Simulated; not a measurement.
# TiWAu2, PBE: a self-consistent calculation at fixed positions

Program: an electronic-structure code (development build), plane waves with its own PAW datasets. The cell is a known structure type with other elements put in, then strained and with its atoms displaced. It was generated, and needn't be a real material.

## Input

Lengths are in Å, energies in eV and positions fractional. Keys for the starting density, mixing and convergence are left out.

```yaml
crystal:
  lattice:
    - [0.01621, 3.077602, 3.126855]
    - [3.045459, 0.045927, 3.097137]
    - [3.040109, 3.042535, 0.051277]
  atoms:
    - { symbol: Ti, position: [0.469889, 0.488146, 0.527593] }
    - { symbol: W, position: [0.997108, 0.994144, 0.00593] }
    - { symbol: Au, position: [0.260569, 0.252742, 0.248174] }
    - { symbol: Au, position: [0.771706, 0.7666, 0.747945] }
kpoints:
  mp_grid: { grid: [5, 5, 5], shift: [0.0, 0.5, 0.0] }
magnetization:
  spin_polarized: false
scf:
  occupations: { method: fermi_dirac }
  lower_state_search: "off"
hamiltonian:
  pseudopotentials: { kind: paw }
  xc: pbe
basis:
  ecutwfc: 420
```

## Result

- Free energy: -39180.2957 eV per cell, -9795.0739 eV per atom (its zero depends on the PAW datasets)
- Energy extrapolated to zero smearing: -39180.2236 eV per cell
- Valence electrons: 64
- k-points at the start of the run: 63
- Spin: not polarised

Electrons near each atom are the smooth valence density's integral over a sphere (radii in Å: Ti 1.40, W 1.40, Au 1.40). The spheres may overlap, only waves up to 11 Å⁻¹ are summed, and the values aren't ionic charges.

| Atom | Electrons |
|---|---|
| Ti 1 | 11.46 |
| W 2 | 12.79 |
| Au 3 | 18.46 |
| Au 4 | 18.47 |

Long-wave Fourier components of the smooth valence density, as its integral over the cell times exp(-iG·r), in electrons:

| h k l | d, Å | Re | Im |
|---|---|---|---|
| 1 1 1 | 3.568 | -1.57 | -0.30 |
| 1 0 0 | 3.543 | 1.50 | -1.53 |
| 0 1 0 | 3.498 | 1.56 | -0.38 |
| 0 0 1 | 3.490 | 0.49 | 1.11 |
| 1 1 0 | 3.086 | -8.73 | 6.30 |
| 1 0 1 | 3.036 | -8.65 | 2.10 |
| 0 1 1 | 3.035 | -8.74 | 0.41 |
| 2 1 1 | 2.193 | 25.4 | -2.36 |
| 1 2 1 | 2.171 | 25.3 | -2.20 |
| 1 0 -1 | 2.156 | 25.1 | 0.32 |
| 1 1 2 | 2.150 | 25.2 | -2.68 |
| 1 -1 0 | 2.143 | 25.3 | -0.12 |
| 0 1 -1 | 2.136 | 25.0 | 0.46 |
| 2 2 1 | 1.873 | 1.09 | -1.86 |

This state isn't known to be the ground state.
